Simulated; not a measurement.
# In2Mg4, a composed functional: a self-consistent calculation at fixed positions

Program: an electronic-structure code (development build), plane waves with its own PAW datasets. The cell is a known structure type with other elements put in, at an estimated volume. It was generated, and needn't be a real material.

## Input

Lengths are in Å, energies in eV and positions fractional. Keys for the starting density, mixing and convergence are left out.

```yaml
crystal:
  lattice:
    - [0.0, 3.343633, 3.343633]
    - [3.343633, 0.0, 3.343633]
    - [3.343633, 3.343633, 0.0]
  atoms:
    - { symbol: In, position: [0.0, 0.0, 0.0] }
    - { symbol: In, position: [0.25, 0.25, 0.25] }
    - { symbol: Mg, position: [0.625, 0.625, 0.625] }
    - { symbol: Mg, position: [0.125, 0.625, 0.625] }
    - { symbol: Mg, position: [0.625, 0.625, 0.125] }
    - { symbol: Mg, position: [0.625, 0.125, 0.625] }
kpoints:
  mp_grid: { grid: [3, 3, 3], shift: [0, 0, 0] }
magnetization:
  spin_polarized: false
scf:
  occupations: { method: cold, width: 0.1922 }
hamiltonian:
  pseudopotentials: { kind: paw }
  xc: { exchange: pbe, correlation: pbe, exx: { coeff: 0.232 } }
basis:
  ecutwfc: 420
```

## Result

The hybrid ran on the mesh above. Its free energy and density were then corrected to a 5×5×5 mesh, by adding the change that a PBE run showed between the two meshes.

- Free energy: -18886.6918 eV per cell, -3147.7820 eV per atom (its zero depends on the PAW datasets)
- Valence electrons: 66
- k-points at the start of the run: 4
- Spin: not polarised

Electrons near each atom are the smooth valence density's integral over a sphere (radii in Å: In 1.40, Mg 1.40). The spheres may overlap, only waves up to 11 Å⁻¹ are summed, and the values aren't ionic charges.

| Atom | Electrons |
|---|---|
| In 1 | 12.08 |
| In 2 | 12.08 |
| Mg 3 | 9.99 |
| Mg 4 | 9.99 |
| Mg 5 | 9.99 |
| Mg 6 | 9.99 |

Long-wave Fourier components of the smooth valence density, as the integral over the cell of the density times exp(-iG·r), in electrons:

| h k l | d, Å | Re | Im |
|---|---|---|---|
| 0 0 1 | 3.861 | -2.11 | 2.11 |
| 0 1 0 | 3.861 | -2.11 | 2.11 |
| 1 0 0 | 3.861 | -2.11 | 2.11 |
| 1 1 1 | 3.861 | -2.11 | -2.11 |
| 1 2 1 | 2.364 | 11.9 | 0.00 |
| 2 1 1 | 2.364 | 11.9 | 0.00 |
| 0 1 -1 | 2.364 | 11.9 | 0.00 |
| 1 0 -1 | 2.364 | 11.9 | 0.00 |
| 1 1 2 | 2.364 | 11.9 | 0.00 |
| 1 -1 0 | 2.364 | 11.9 | 0.00 |
| 0 2 1 | 2.016 | 12.8 | 12.8 |
| 1 2 0 | 2.016 | 12.8 | 12.8 |
| 1 2 2 | 2.016 | 12.8 | -12.8 |
| 1 -1 1 | 2.016 | 12.8 | -12.8 |

This state isn't known to be the ground state.
